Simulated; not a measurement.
# KTe2Ho, PBE: a self-consistent calculation at fixed positions

Program: an electronic-structure code (development build), plane waves with its own PAW datasets. The cell is a known structure type with other elements put in, then strained and with its atoms displaced. It was generated, and needn't be a real material.

## Input

Lengths are in Å, energies in eV and positions fractional. Keys for the starting density, mixing and convergence are left out.

```yaml
crystal:
  lattice:
    - [2.398576, 4.191189, 0.050402]
    - [-2.277937, 4.121538, 0.145298]
    - [-2.483627, 1.547651, 8.323303]
  atoms:
    - { symbol: K, position: [0.485701, 0.057073, 0.498558] }
    - { symbol: Te, position: [0.311264, 0.400998, 0.78567] }
    - { symbol: Te, position: [0.758233, 0.582141, 0.210949] }
    - { symbol: Ho, position: [0.996341, 0.001265, 0.964121] }
kpoints:
  mp_grid: { grid: [5, 5, 3], shift: [0.0, 0.5, 0.0] }
magnetization:
  spin_polarized: false
scf:
  occupations: { method: fermi_dirac }
  lower_state_search: "off"
hamiltonian:
  pseudopotentials: { kind: paw }
  xc: pbe
basis:
  ecutwfc: 420
```

## Result

- Free energy: -26819.3336 eV per cell, -6704.8334 eV per atom (its zero depends on the PAW datasets)
- Energy extrapolated to zero smearing: -26818.9610 eV per cell
- Valence electrons: 62
- k-points at the start of the run: 38
- Spin: not polarised

Electrons near each atom are the smooth valence density's integral over a sphere (radii in Å: K 1.40, Te 1.40, Ho 1.40). The spheres may overlap, only waves up to 11 Å⁻¹ are summed, and the values aren't ionic charges.

| Atom | Electrons |
|---|---|
| K 1 | 7.82 |
| Te 2 | 14.21 |
| Te 3 | 14.09 |
| Ho 4 | 18.81 |

Long-wave Fourier components of the smooth valence density, as its integral over the cell times exp(-iG·r), in electrons:

| h k l | d, Å | Re | Im |
|---|---|---|---|
| 0 0 1 | 8.231 | 17.8 | 4.30 |
| 0 0 2 | 4.115 | -0.41 | 6.68 |
| 1 1 0 | 4.062 | 0.79 | 3.49 |
| 1 0 0 | 4.062 | 5.88 | 0.63 |
| 0 1 1 | 4.005 | 17.3 | 6.02 |
| 1 1 1 | 3.994 | -1.31 | 5.74 |
| 1 0 -1 | 3.929 | -0.86 | 2.58 |
| 0 1 0 | 3.757 | 2.17 | -3.24 |
| 0 1 2 | 3.463 | 39.7 | 6.04 |
| 1 0 1 | 3.411 | 38.6 | 0.17 |
| 1 1 -1 | 3.370 | 35.9 | -7.43 |
| 1 1 2 | 3.256 | 6.17 | 7.95 |
| 1 0 -2 | 3.186 | 1.79 | -4.78 |
| 0 1 -1 | 3.031 | -5.13 | -1.91 |

This state isn't known to be the ground state.
